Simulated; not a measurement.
# Ce3Os2O10, PBE: a self-consistent calculation at fixed positions

Program: an electronic-structure code (development build), plane waves with its own PAW datasets. The cell is disordered. It was generated, and needn't be a real material.

## Input

Lengths are in Å, energies in eV and positions fractional. Keys for the starting density, mixing and convergence are left out.

```yaml
crystal:
  lattice:
    - [6.486814, 1.863644, 1.178392]
    - [-0.011532, 6.035615, 0.22811]
    - [-0.58081, 0.131986, 5.119863]
  atoms:
    - { symbol: Ce, position: [0.853997, 0.012628, 0.556385] }
    - { symbol: Ce, position: [0.236639, 0.616683, 0.857006] }
    - { symbol: Ce, position: [0.524478, 0.742444, 0.32041] }
    - { symbol: Os, position: [0.444808, 0.097649, 0.860374] }
    - { symbol: Os, position: [0.062197, 0.141575, 0.045755] }
    - { symbol: O, position: [0.560142, 0.358007, 0.052218] }
    - { symbol: O, position: [0.907566, 0.540485, 0.1203] }
    - { symbol: O, position: [0.770454, 0.348152, 0.214218] }
    - { symbol: O, position: [0.504249, 0.3546, 0.54794] }
    - { symbol: O, position: [0.074851, 0.482368, 0.47886] }
    - { symbol: O, position: [0.269935, 0.276471, 0.334551] }
    - { symbol: O, position: [0.83481, 0.446088, 0.511991] }
    - { symbol: O, position: [0.52911, 0.168408, 0.301792] }
    - { symbol: O, position: [0.155115, 0.710473, 0.340884] }
    - { symbol: O, position: [0.741804, 0.515198, 0.823709] }
kpoints:
  mp_grid: { grid: [3, 3, 4], shift: [0.5, 0.0, 0.0] }
magnetization:
  spin_polarized: false
scf:
  occupations: { method: fermi_dirac }
  lower_state_search: "off"
hamiltonian:
  pseudopotentials: { kind: paw }
  xc: pbe
basis:
  ecutwfc: 420
```

## Result

- Free energy: -48141.0005 eV per cell, -3209.4000 eV per atom (its zero depends on the PAW datasets)
- Energy extrapolated to zero smearing: -48140.6465 eV per cell
- Valence electrons: 128
- k-points at the start of the run: 19
- Spin: not polarised

Electrons near each atom are the smooth valence density's integral over a sphere (radii in Å: Ce 1.40, Os 1.40, O 0.95). The spheres may overlap, only waves up to 11 Å⁻¹ are summed, and the values aren't ionic charges.

| Atom | Electrons |
|---|---|
| Ce 1 | 9.32 |
| Ce 2 | 9.28 |
| Ce 3 | 9.28 |
| Os 4 | 14.58 |
| Os 5 | 14.50 |
| O 6 | 5.51 |
| O 7 | 5.45 |
| O 8 | 5.55 |
| O 9 | 5.55 |
| O 10 | 5.44 |
| O 11 | 5.41 |
| O 12 | 5.47 |
| O 13 | 5.51 |
| O 14 | 5.52 |
| O 15 | 5.35 |

Long-wave Fourier components of the smooth valence density, as its integral over the cell times exp(-iG·r), in electrons:

| h k l | d, Å | Re | Im |
|---|---|---|---|
| 1 0 0 | 6.574 | -3.96 | -1.16 |
| 0 1 0 | 5.798 | -9.41 | -22.6 |
| 0 0 1 | 5.136 | 4.15 | -10.5 |
| 1 1 0 | 5.093 | -1.76 | -1.25 |
| 1 0 1 | 4.162 | 1.02 | -12.2 |
| 1 0 -1 | 3.942 | -1.52 | -1.83 |
| 0 1 1 | 3.935 | 4.89 | -2.88 |
| 1 -1 0 | 3.857 | -9.66 | -12.9 |
| 1 1 1 | 3.777 | -7.50 | -15.1 |
| 0 1 -1 | 3.761 | 9.63 | -13.1 |
| 1 1 -1 | 3.475 | 6.04 | -11.0 |
| 2 0 0 | 3.287 | 12.3 | -1.19 |
| 2 1 0 | 3.268 | 18.8 | -6.81 |
| 1 -1 1 | 3.088 | 6.24 | -7.19 |

This state isn't known to be the ground state.
